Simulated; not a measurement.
# Fe2N4C2, a composed functional: a self-consistent calculation at fixed positions

Program: an electronic-structure code (development build), plane waves with its own PAW datasets. The cell is strained, with displaced atoms. It was generated, and needn't be a real material.

## Input

Lengths are in Å, energies in eV and positions fractional. Keys for the starting density, mixing and convergence are left out.

```yaml
crystal:
  lattice:
    - [1.606332, 2.77647, -0.004639]
    - [-1.595179, 2.770031, -0.002568]
    - [-0.005957, -0.011967, 9.199634]
  atoms:
    - { symbol: Fe, position: [0.013988, 0.021729, 0.498847] }
    - { symbol: Fe, position: [0.958656, 0.02407, 0.01107] }
    - { symbol: "N", position: [0.732869, 0.644875, 0.363672] }
    - { symbol: "N", position: [0.317698, 0.331345, 0.888562] }
    - { symbol: "N", position: [0.66563, 0.652582, 0.116618] }
    - { symbol: "N", position: [0.329422, 0.331321, 0.622758] }
    - { symbol: C, position: [0.703961, 0.703556, 0.239973] }
    - { symbol: C, position: [0.315922, 0.353791, 0.756428] }
kpoints:
  mp_grid: { grid: [6, 6, 2], shift: [0.0, 0.5, 0.0] }
magnetization:
  spin_polarized: false
scf:
  occupations: { method: fermi_dirac }
  lower_state_search: "off"
hamiltonian:
  pseudopotentials: { kind: paw }
  xc:
    exchange: { pbe: { weight: 1.0, kappa: 0.734, mu: 0.1613 } }
    correlation: { pbe: { weight: 1.0, beta: 0.0694 } }
basis:
  ecutwfc: 420
```

## Result

- Free energy: -10926.3543 eV per cell, -1365.7943 eV per atom (its zero depends on the PAW datasets)
- Energy extrapolated to zero smearing: -10926.2090 eV per cell
- Valence electrons: 60
- k-points at the start of the run: 36
- Spin: not polarised

Electrons near each atom are the smooth valence density's integral over a sphere (radii in Å: Fe 1.40, N 1.02, C 1.06). The spheres may overlap, only waves up to 11 Å⁻¹ are summed, and the values aren't ionic charges.

| Atom | Electrons |
|---|---|
| Fe 1 | 15.53 |
| Fe 2 | 15.84 |
| N 3 | 5.47 |
| N 4 | 5.33 |
| N 5 | 5.53 |
| N 6 | 5.30 |
| C 7 | 5.80 |
| C 8 | 5.25 |

Long-wave Fourier components of the smooth valence density, as the integral over the cell of the density times exp(-iG·r), in electrons:

| h k l | d, Å | Re | Im |
|---|---|---|---|
| 0 0 1 | 9.200 | 1.00 | -1.57 |
| 0 0 2 | 4.600 | 21.8 | -1.90 |
| 0 0 3 | 3.067 | 0.57 | -1.81 |
| 1 0 0 | 2.778 | 15.3 | 2.25 |
| 1 1 0 | 2.773 | 11.7 | -0.53 |
| 0 1 0 | 2.768 | 12.9 | -3.18 |
| 1 0 -1 | 2.661 | -12.7 | 5.03 |
| 1 0 1 | 2.657 | 10.1 | 1.92 |
| 1 1 -1 | 2.657 | 9.77 | 2.78 |
| 1 1 1 | 2.653 | -9.09 | 2.93 |
| 0 1 -1 | 2.651 | -10.4 | 0.81 |
| 0 1 1 | 2.650 | 9.91 | -0.70 |
| 1 0 -2 | 2.380 | 19.5 | 0.87 |
| 1 1 -2 | 2.378 | 21.7 | 0.89 |

This state isn't known to be the ground state. Spin polarisation was switched off, and a magnetic state may lie much lower.
